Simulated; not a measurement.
# Cd2Ni2O6, r2SCAN: a self-consistent calculation at fixed positions

Program: an electronic-structure code (development build), plane waves with its own PAW datasets. The cell is a known structure type with other elements put in, at an estimated volume. It was generated, and needn't be a real material.

## Input

Lengths are in Å, energies in eV and positions fractional. Keys for the starting density, mixing and convergence are left out.

```yaml
crystal:
  lattice:
    - [3.70664124, 3.70664124, 0.0]
    - [0.0, 3.70664124, 3.70664124]
    - [3.70664124, 0.0, 3.70664124]
  atoms:
    - { symbol: Cd, position: [0.0, 0.0, 0.0], spin: 0.0 }
    - { symbol: Cd, position: [0.5, 0.5, 0.5], spin: 0.0 }
    - { symbol: Ni, position: [0.25, 0.25, 0.25], spin: 2.0 }
    - { symbol: Ni, position: [0.75, 0.75, 0.75], spin: -2.0 }
    - { symbol: O, position: [0.0, 0.5, 0.0], spin: 0.0 }
    - { symbol: O, position: [0.5, 0.0, 0.5], spin: 0.0 }
    - { symbol: O, position: [0.0, 0.0, 0.5], spin: 0.0 }
    - { symbol: O, position: [0.5, 0.5, 0.0], spin: 0.0 }
    - { symbol: O, position: [0.0, 0.5, 0.5], spin: 0.0 }
    - { symbol: O, position: [0.5, 0.0, 0.0], spin: 0.0 }
kpoints:
  mp_grid: { grid: [4, 4, 4], shift: [0.0, 0.0, 0.0] }
magnetization:
  spin_polarized: true
scf:
  occupations: { method: fermi_dirac }
hamiltonian:
  pseudopotentials: { kind: paw }
  xc: r2scan
basis:
  ecutwfc: 500
```

## Result

- Free energy: -31630.0766 eV per cell, -3163.0077 eV per atom (its zero depends on the PAW datasets)
- Energy extrapolated to zero smearing: -31629.9622 eV per cell
- Valence electrons: 112
- k-points at the start of the run: 8
- Spin: collinear
- Total spin moment of the cell: about -0.1 μB

Electrons near each atom are the smooth valence density's integral over a sphere (radii in Å: Cd 1.40, Ni 1.38, O 0.95). The spheres may overlap, only waves up to 11 Å⁻¹ are summed, and the values aren't ionic charges. The spin moments are the program's own, from other spheres that don't overlap.

| Atom | Electrons | Spin moment, μB |
|---|---|---|
| Cd 1 | 18.43 | 0.00 |
| Cd 2 | 18.43 | 0.00 |
| Ni 3 | 19.21 | 0.48 |
| Ni 4 | 19.21 | 0.48 |
| O 5 | 5.67 | -0.18 |
| O 6 | 5.67 | -0.18 |
| O 7 | 5.67 | -0.18 |
| O 8 | 5.67 | -0.18 |
| O 9 | 5.67 | -0.18 |
| O 10 | 5.67 | -0.18 |

Long-wave Fourier components of the smooth valence density, as its integral over the cell times exp(-iG·r), in electrons:

| h k l | d, Å | Re | Im |
|---|---|---|---|
| 1 1 0 | 3.707 | -8.80 | 0.00 |
| 0 1 1 | 3.707 | -8.80 | 0.00 |
| 1 0 1 | 3.707 | -8.80 | 0.00 |
| 0 1 -1 | 2.621 | 41.1 | 0.00 |
| 1 0 -1 | 2.621 | 41.1 | 0.00 |
| 1 2 1 | 2.621 | 41.1 | 0.00 |
| 1 -1 0 | 2.621 | 41.1 | 0.00 |
| 2 1 1 | 2.621 | 41.1 | 0.00 |
| 1 1 2 | 2.621 | 41.1 | 0.00 |
| 0 2 0 | 2.140 | 18.0 | 0.00 |
| 2 0 0 | 2.140 | 18.0 | 0.00 |
| 2 2 2 | 2.140 | 18.0 | 0.00 |
| 0 0 2 | 2.140 | 18.0 | 0.00 |
| 2 2 0 | 1.853 | 52.5 | 0.00 |

This state isn't known to be the ground state.
